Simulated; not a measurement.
# Ti2Gd2Pd2, PBE: a self-consistent calculation at fixed positions

Program: an electronic-structure code (development build), plane waves with its own PAW datasets. The cell is a known structure type with other elements put in, at an estimated volume. It was generated, and needn't be a real material.

## Input

Lengths are in Å, energies in eV and positions fractional. Keys for the starting density, mixing and convergence are left out.

```yaml
crystal:
  lattice:
    - [4.076329, 0.0, 0.0]
    - [0.0, 4.076329, 0.0]
    - [0.0, 0.0, 7.69727]
  atoms:
    - { symbol: Ti, position: [0.75, 0.25, 0.0] }
    - { symbol: Ti, position: [0.25, 0.75, 0.0] }
    - { symbol: Gd, position: [0.25, 0.25, 0.651] }
    - { symbol: Gd, position: [0.75, 0.75, 0.349] }
    - { symbol: Pd, position: [0.25, 0.25, 0.244] }
    - { symbol: Pd, position: [0.75, 0.75, 0.756] }
kpoints:
  mp_grid: { grid: [5, 5, 3], shift: [0.0, 0.0, 0.0] }
magnetization:
  spin_polarized: false
scf:
  occupations: { method: methfessel_paxton, width: 0.1257 }
  lower_state_search: "off"
hamiltonian:
  pseudopotentials: { kind: paw }
  xc: pbe
basis:
  ecutwfc: 420
```

## Result

- Free energy: -37597.0485 eV per cell, -6266.1747 eV per atom (its zero depends on the PAW datasets)
- Energy extrapolated to zero smearing: -37597.0385 eV per cell
- Valence electrons: 96
- k-points at the start of the run: 12
- Spin: not polarised

Electrons near each atom are the smooth valence density's integral over a sphere (radii in Å: Ti 1.40, Gd 1.40, Pd 1.40). The spheres may overlap, only waves up to 11 Å⁻¹ are summed, and the values aren't ionic charges.

| Atom | Electrons |
|---|---|
| Ti 1 | 10.86 |
| Ti 2 | 10.86 |
| Gd 3 | 15.89 |
| Gd 4 | 15.89 |
| Pd 5 | 17.41 |
| Pd 6 | 17.41 |

Long-wave Fourier components of the smooth valence density, as its integral over the cell times exp(-iG·r), in electrons:

| h k l | d, Å | Re | Im |
|---|---|---|---|
| 0 0 1 | 7.697 | 4.27 | 0.00 |
| 0 0 2 | 3.849 | -18.2 | 0.00 |
| 0 1 1 | 3.602 | -6.73 | 0.00 |
| 0 1 -1 | 3.602 | 6.73 | 0.00 |
| 1 0 1 | 3.602 | -6.73 | 0.00 |
| 1 0 -1 | 3.602 | 6.73 | 0.00 |
| 1 1 0 | 2.882 | -28.9 | 0.00 |
| 1 -1 0 | 2.882 | 28.9 | 0.00 |
| 0 1 2 | 2.798 | -20.4 | 0.00 |
| 0 1 -2 | 2.798 | 20.4 | 0.00 |
| 1 0 2 | 2.798 | -20.4 | 0.00 |
| 1 0 -2 | 2.798 | 20.4 | 0.00 |
| 1 1 1 | 2.699 | 23.6 | 0.00 |
| 1 1 -1 | 2.699 | 23.6 | 0.00 |

A later search on this cell and these settings reached a state 17 meV per atom lower, so the state above isn't the ground state.
